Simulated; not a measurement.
# Mn4Ca4Ge4, revPBE: a self-consistent calculation at fixed positions

Program: an electronic-structure code (development build), plane waves with its own PAW datasets. The cell is strained, with displaced atoms. It was generated, and needn't be a real material.

## Input

Lengths are in Å, energies in eV and positions fractional. Keys for the starting density, mixing and convergence are left out.

```yaml
crystal:
  lattice:
    - [4.136207, -0.009324, -7.531971]
    - [-0.15755, 4.218879, -0.086244]
    - [4.003166, -0.305775, 7.454562]
  atoms:
    - { symbol: Mn, position: [0.994871, 0.947978, 0.994871] }
    - { symbol: Mn, position: [0.497253, 0.0044, 0.51845] }
    - { symbol: Mn, position: [0.251317, 0.48574, 0.258464] }
    - { symbol: Mn, position: [0.735312, 0.472618, 0.756894] }
    - { symbol: Ca, position: [0.445063, 0.966477, 0.089455] }
    - { symbol: Ca, position: [0.891446, 0.035934, 0.532374] }
    - { symbol: Ca, position: [0.339134, 0.490954, 0.666362] }
    - { symbol: Ca, position: [0.829547, 0.474948, 0.173043] }
    - { symbol: Ge, position: [0.143849, 0.980853, 0.370396] }
    - { symbol: Ge, position: [0.634429, 0.009549, 0.867215] }
    - { symbol: Ge, position: [0.150004, 0.461853, 0.899789] }
    - { symbol: Ge, position: [0.594607, 0.494151, 0.343858] }
kpoints:
  mp_grid: { grid: [3, 4, 3], shift: [0.5, 0.5, 0.0] }
magnetization:
  spin_polarized: false
scf:
  occupations: { method: fermi_dirac, width: 0.0298 }
  lower_state_search: "off"
hamiltonian:
  pseudopotentials: { kind: paw }
  xc: revpbe
basis:
  ecutwfc: 420
```

## Result

- Free energy: -40083.1425 eV per cell, -3340.2619 eV per atom (its zero depends on the PAW datasets)
- Energy extrapolated to zero smearing: -40083.1069 eV per cell
- Valence electrons: 156
- k-points at the start of the run: 18
- Spin: not polarised

Electrons near each atom are the smooth valence density's integral over a sphere (radii in Å: Mn 1.40, Ca 1.40, Ge 1.40). The spheres may overlap, only waves up to 11 Å⁻¹ are summed, and the values aren't ionic charges.

| Atom | Electrons |
|---|---|
| Mn 1 | 14.13 |
| Mn 2 | 14.28 |
| Mn 3 | 14.26 |
| Mn 4 | 14.20 |
| Ca 5 | 8.57 |
| Ca 6 | 8.46 |
| Ca 7 | 8.54 |
| Ca 8 | 8.53 |
| Ge 9 | 13.00 |
| Ge 10 | 13.08 |
| Ge 11 | 12.83 |
| Ge 12 | 12.98 |

Long-wave Fourier components of the smooth valence density, as the integral over the cell of the density times exp(-iG·r), in electrons:

| h k l | d, Å | Re | Im |
|---|---|---|---|
| 1 0 -1 | 7.487 | 39.2 | 5.57 |
| 1 0 0 | 7.201 | -7.08 | -0.76 |
| 0 0 1 | 7.077 | 1.57 | -3.98 |
| 2 0 -1 | 4.292 | -2.15 | -1.47 |
| 1 0 -2 | 4.214 | 6.62 | -7.86 |
| 0 1 0 | 4.207 | -0.43 | -3.72 |
| 1 0 1 | 4.060 | -0.40 | -0.38 |
| 0 1 -1 | 3.762 | -7.59 | 0.42 |
| 2 0 -2 | 3.744 | -6.42 | 14.3 |
| 1 1 -1 | 3.734 | -1.06 | 22.4 |
| 1 -1 0 | 3.711 | -0.37 | 2.51 |
| 1 -1 -1 | 3.605 | 3.11 | 19.4 |
| 2 0 0 | 3.601 | -2.92 | -20.2 |
| 1 1 0 | 3.559 | 4.47 | 5.66 |

This state isn't known to be the ground state. Spin polarisation was switched off, and a magnetic state may lie much lower.
